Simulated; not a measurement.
# Rb2F6GeBi, LDA: a self-consistent calculation at fixed positions

Program: an electronic-structure code (development build), plane waves with its own PAW datasets. The cell is a crystal's, with a point defect. It was generated, and needn't be a real material.

## Input

Lengths are in Å, energies in eV and positions fractional. Keys for the starting density, mixing and convergence are left out.

```yaml
crystal:
  lattice:
    - [6.138524, 0.033636, -0.061451]
    - [-3.040132, 5.350388, 0.059061]
    - [-0.050576, 0.026929, 5.144267]
  atoms:
    - { symbol: Rb, position: [0.321709, 0.673532, 0.743518] }
    - { symbol: Rb, position: [0.683033, 0.36783, 0.287599] }
    - { symbol: F, position: [0.15269, 0.880144, 0.267124] }
    - { symbol: F, position: [0.118033, 0.30365, 0.223747] }
    - { symbol: F, position: [0.681957, 0.821752, 0.225929] }
    - { symbol: F, position: [0.818931, 0.113712, 0.774414] }
    - { symbol: F, position: [0.29277, 0.123492, 0.781161] }
    - { symbol: F, position: [0.859723, 0.711535, 0.759888] }
    - { symbol: Ge, position: [0.996354, 0.999941, 0.972043] }
    - { symbol: Bi, position: [0.99308, 0.069993, 0.486323] }
kpoints:
  mp_grid: { grid: [4, 4, 4], shift: [0.0, 0.0, 0.0] }
magnetization:
  spin_polarized: false
scf:
  occupations: { method: fermi_dirac }
  lower_state_search: "off"
hamiltonian:
  pseudopotentials: { kind: paw }
  xc: lda
total_charge: 2
basis:
  ecutwfc: 420
```

## Result

- Free energy: -27419.6728 eV per cell, -2741.9673 eV per atom (its zero depends on the PAW datasets)
- Energy extrapolated to zero smearing: -27419.6134 eV per cell
- Valence electrons: 87
- k-points at the start of the run: 36
- Spin: not polarised

Electrons near each atom are the smooth valence density's integral over a sphere (radii in Å: Rb 1.40, F 0.96, Ge 1.40, Bi 1.40). The spheres may overlap, only waves up to 11 Å⁻¹ are summed, and the values aren't ionic charges.

| Atom | Electrons |
|---|---|
| Rb 1 | 7.40 |
| Rb 2 | 7.39 |
| F 3 | 6.65 |
| F 4 | 6.81 |
| F 5 | 6.63 |
| F 6 | 6.80 |
| F 7 | 6.67 |
| F 8 | 6.66 |
| Ge 9 | 13.80 |
| Bi 10 | 13.46 |

Long-wave Fourier components of the smooth valence density, as its integral over the cell times exp(-iG·r), in electrons:

| h k l | d, Å | Re | Im |
|---|---|---|---|
| 0 1 0 | 5.367 | 28.2 | -2.10 |
| 1 0 0 | 5.353 | 28.8 | 1.71 |
| 1 -1 0 | 5.303 | 26.5 | 4.64 |
| 0 0 1 | 5.143 | 2.44 | 1.18 |
| 1 -1 -1 | 3.734 | 4.44 | -0.94 |
| 0 1 1 | 3.733 | 1.02 | 7.40 |
| 1 0 -1 | 3.732 | 0.16 | -0.67 |
| 0 1 -1 | 3.694 | 6.48 | -1.25 |
| 1 0 1 | 3.687 | 3.39 | -0.15 |
| 1 -1 1 | 3.651 | 4.08 | -1.72 |
| 1 1 0 | 3.106 | 16.0 | -5.91 |
| 1 -2 0 | 3.076 | 14.0 | 3.62 |
| 2 -1 0 | 3.069 | 14.7 | 5.83 |
| 0 2 0 | 2.683 | 0.62 | -5.05 |

This state isn't known to be the ground state.
